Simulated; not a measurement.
# Au2Ca2Pb2, PBE: a self-consistent calculation at fixed positions

Program: an electronic-structure code (development build), plane waves with its own PAW datasets. The cell is a known structure type with other elements put in, then strained and with its atoms displaced. It was generated, and needn't be a real material.

## Input

Lengths are in Å, energies in eV and positions fractional. Keys for the starting density, mixing and convergence are left out.

```yaml
crystal:
  lattice:
    - [4.865375, 0.004499, -0.000881]
    - [-2.428791, 4.282289, 0.028696]
    - [-0.001322, 0.048963, 7.258462]
  atoms:
    - { symbol: Au, position: [0.3016, 0.664293, 0.239218] }
    - { symbol: Au, position: [0.65868, 0.346436, 0.753009] }
    - { symbol: Ca, position: [0.000896, 0.008854, 0.006705] }
    - { symbol: Ca, position: [0.008783, 0.015885, 0.499227] }
    - { symbol: Pb, position: [0.345955, 0.657439, 0.756383] }
    - { symbol: Pb, position: [0.671278, 0.328052, 0.250461] }
kpoints:
  mp_grid: { grid: [4, 4, 3], shift: [0.5, 0.5, 0.0] }
magnetization:
  spin_polarized: false
scf:
  occupations: { method: fermi_dirac }
  lower_state_search: "off"
hamiltonian:
  pseudopotentials: { kind: paw }
  xc: pbe
basis:
  ecutwfc: 420
```

## Result

- Free energy: -53748.3761 eV per cell, -8958.0627 eV per atom (its zero depends on the PAW datasets)
- Energy extrapolated to zero smearing: -53748.3479 eV per cell
- Valence electrons: 86
- k-points at the start of the run: 24
- Spin: not polarised

Electrons near each atom are the smooth valence density's integral over a sphere (radii in Å: Au 1.40, Ca 1.40, Pb 1.40). The spheres may overlap, only waves up to 11 Å⁻¹ are summed, and the values aren't ionic charges.

| Atom | Electrons |
|---|---|
| Au 1 | 17.87 |
| Au 2 | 17.86 |
| Ca 3 | 8.43 |
| Ca 4 | 8.40 |
| Pb 5 | 12.15 |
| Pb 6 | 12.16 |

Long-wave Fourier components of the smooth valence density, as its integral over the cell times exp(-iG·r), in electrons:

| h k l | d, Å | Re | Im |
|---|---|---|---|
| 0 0 1 | 7.258 | 1.97 | -0.39 |
| 0 1 0 | 4.284 | -12.2 | -1.04 |
| 1 0 0 | 4.234 | -9.01 | -1.48 |
| 1 -1 0 | 4.228 | -10.4 | -0.86 |
| 0 1 1 | 3.711 | 6.68 | -0.59 |
| 0 1 -1 | 3.668 | -8.22 | 2.98 |
| 1 0 1 | 3.667 | -9.67 | -4.86 |
| 1 -1 -1 | 3.664 | -7.98 | -4.07 |
| 1 0 -1 | 3.647 | 8.44 | 3.53 |
| 1 -1 1 | 3.642 | 6.34 | 5.75 |
| 0 0 2 | 3.629 | -31.9 | -1.04 |
| 0 1 2 | 2.788 | 30.4 | -0.98 |
| 1 0 2 | 2.764 | 25.4 | -0.11 |
| 1 -1 -2 | 2.763 | 26.7 | 1.56 |

This state isn't known to be the ground state.
